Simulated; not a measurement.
# B2O6Li2Cd2, r2SCAN: a self-consistent calculation at fixed positions

Program: an electronic-structure code (development build), plane waves with its own PAW datasets. The cell is strained, with displaced atoms. It was generated, and needn't be a real material.

## Input

Lengths are in Å, energies in eV and positions fractional. Keys for the starting density, mixing and convergence are left out.

```yaml
crystal:
  lattice:
    - [1.963333, 3.979917, 2.592757]
    - [5.950511, 0.064613, -0.030149]
    - [-0.004857, 0.157052, -5.251155]
  atoms:
    - { symbol: B, position: [0.207951, 0.732039, 0.933399] }
    - { symbol: B, position: [0.814602, 0.256, 0.077667] }
    - { symbol: O, position: [0.384255, 0.824429, 0.860091] }
    - { symbol: O, position: [0.621417, 0.187055, 0.128487] }
    - { symbol: O, position: [0.267975, 0.699153, 0.215204] }
    - { symbol: O, position: [0.715263, 0.295802, 0.759451] }
    - { symbol: Li, position: [0.436909, 0.330241, 0.36217] }
    - { symbol: Li, position: [0.573543, 0.663324, 0.627753] }
    - { symbol: Cd, position: [0.166997, 0.221526, 0.747892] }
    - { symbol: Cd, position: [0.84323, 0.762971, 0.261041] }
    - { symbol: O, position: [0.040587, 0.33704, 0.287006] }
    - { symbol: O, position: [0.956449, 0.674205, 0.706359] }
kpoints:
  mp_grid: { grid: [5, 4, 4], shift: [0.5, 0.0, 0.5] }
magnetization:
  spin_polarized: false
scf:
  occupations: { method: cold, width: 0.0401 }
  lower_state_search: "off"
hamiltonian:
  pseudopotentials: { kind: paw }
  xc: r2scan
basis:
  ecutwfc: 500
```

## Result

- Free energy: -20680.7073 eV per cell, -1723.3923 eV per atom (its zero depends on the PAW datasets)
- Energy extrapolated to zero smearing: -20680.7073 eV per cell
- Valence electrons: 88
- k-points at the start of the run: 40
- Spin: not polarised

Electrons near each atom are the smooth valence density's integral over a sphere (radii in Å: B 1.15, O 0.95, Li 1.40, Cd 1.40). The spheres may overlap, only waves up to 11 Å⁻¹ are summed, and the values aren't ionic charges.

| Atom | Electrons |
|---|---|
| B 1 | 5.03 |
| B 2 | 4.96 |
| O 3 | 5.91 |
| O 4 | 5.96 |
| O 5 | 5.93 |
| O 6 | 5.83 |
| Li 7 | 4.14 |
| Li 8 | 3.96 |
| Cd 9 | 18.84 |
| Cd 10 | 18.84 |
| O 11 | 5.88 |
| O 12 | 5.86 |

Long-wave Fourier components of the smooth valence density, as its integral over the cell times exp(-iG·r), in electrons:

| h k l | d, Å | Re | Im |
|---|---|---|---|
| 0 1 0 | 5.329 | -2.47 | 0.11 |
| 0 0 1 | 4.474 | 4.82 | 0.19 |
| 1 0 -1 | 4.331 | -24.7 | 0.14 |
| 1 1 0 | 4.254 | -14.9 | 0.24 |
| 1 0 0 | 4.034 | 14.3 | -0.29 |
| 0 1 1 | 3.913 | 25.3 | 1.58 |
| 1 1 -1 | 3.864 | -15.0 | -0.62 |
| 0 1 -1 | 3.086 | -14.0 | -2.62 |
| 1 -1 -1 | 3.014 | -8.97 | -0.27 |
| 1 2 0 | 2.893 | -14.5 | -2.17 |
| 1 -1 0 | 2.692 | 6.34 | -2.29 |
| 0 2 0 | 2.665 | -44.2 | -2.05 |
| 1 1 1 | 2.640 | 25.4 | -0.02 |
| 1 0 -2 | 2.625 | -22.5 | 0.14 |

This state isn't known to be the ground state.
